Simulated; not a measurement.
# CdGa2As4, r2SCAN: a self-consistent calculation at fixed positions

Program: an electronic-structure code (development build), plane waves with its own PAW datasets. The cell is a known structure type with other elements put in, at an estimated volume. It was generated, and needn't be a real material.

## Input

Lengths are in Å, energies in eV and positions fractional. Keys for the starting density, mixing and convergence are left out.

```yaml
crystal:
  lattice:
    - [0.0, 5.574234, 0.0]
    - [5.574234, 0.0, 0.0]
    - [2.787117, 2.787117, -5.402241]
  atoms:
    - { symbol: Cd, position: [0.0, 0.0, 0.0] }
    - { symbol: Ga, position: [0.75, 0.25, 0.5] }
    - { symbol: Ga, position: [0.5, 0.5, 0.0] }
    - { symbol: As, position: [0.395, 0.405, 0.73] }
    - { symbol: As, position: [0.595, 0.125, 0.27] }
    - { symbol: As, position: [0.875, 0.865, 0.73] }
    - { symbol: As, position: [0.135, 0.605, 0.27] }
kpoints:
  mp_grid: { grid: [4, 4, 4], shift: [0.0, 0.0, 0.0] }
magnetization:
  spin_polarized: false
scf:
  occupations: { method: fermi_dirac }
  lower_state_search: "off"
hamiltonian:
  pseudopotentials: { kind: paw }
  xc: r2scan
basis:
  ecutwfc: 500
```

## Result

- Free energy: -35305.6290 eV per cell, -5043.6613 eV per atom (its zero depends on the PAW datasets)
- Energy extrapolated to zero smearing: -35305.5532 eV per cell
- Valence electrons: 106
- k-points at the start of the run: 14
- Spin: not polarised

Electrons near each atom are the smooth valence density's integral over a sphere (radii in Å: Cd 1.40, Ga 1.40, As 1.40). The spheres may overlap, only waves up to 11 Å⁻¹ are summed, and the values aren't ionic charges.

| Atom | Electrons |
|---|---|
| Cd 1 | 18.93 |
| Ga 2 | 12.38 |
| Ga 3 | 12.41 |
| As 4 | 14.08 |
| As 5 | 14.08 |
| As 6 | 14.08 |
| As 7 | 14.08 |

Long-wave Fourier components of the smooth valence density, as its integral over the cell times exp(-iG·r), in electrons:

| h k l | d, Å | Re | Im |
|---|---|---|---|
| 0 0 1 | 5.402 | 10.8 | 0.00 |
| 0 1 0 | 4.954 | 2.71 | -9.87 |
| 0 1 1 | 4.954 | 2.71 | 9.87 |
| 1 0 0 | 4.954 | 2.71 | 9.87 |
| 1 0 1 | 4.954 | 2.71 | -9.87 |
| 1 1 1 | 3.942 | 15.9 | 0.00 |
| 1 -1 0 | 3.942 | 15.9 | 0.00 |
| 1 1 0 | 3.184 | 32.7 | 41.0 |
| 1 1 2 | 3.184 | 32.7 | -41.0 |
| 1 -1 1 | 3.184 | 32.7 | 41.0 |
| 1 -1 -1 | 3.184 | 32.7 | -41.0 |
| 0 1 2 | 3.025 | 7.53 | -9.82 |
| 0 1 -1 | 3.025 | 7.53 | 9.82 |
| 1 0 2 | 3.025 | 7.53 | 9.82 |

This state isn't known to be the ground state.
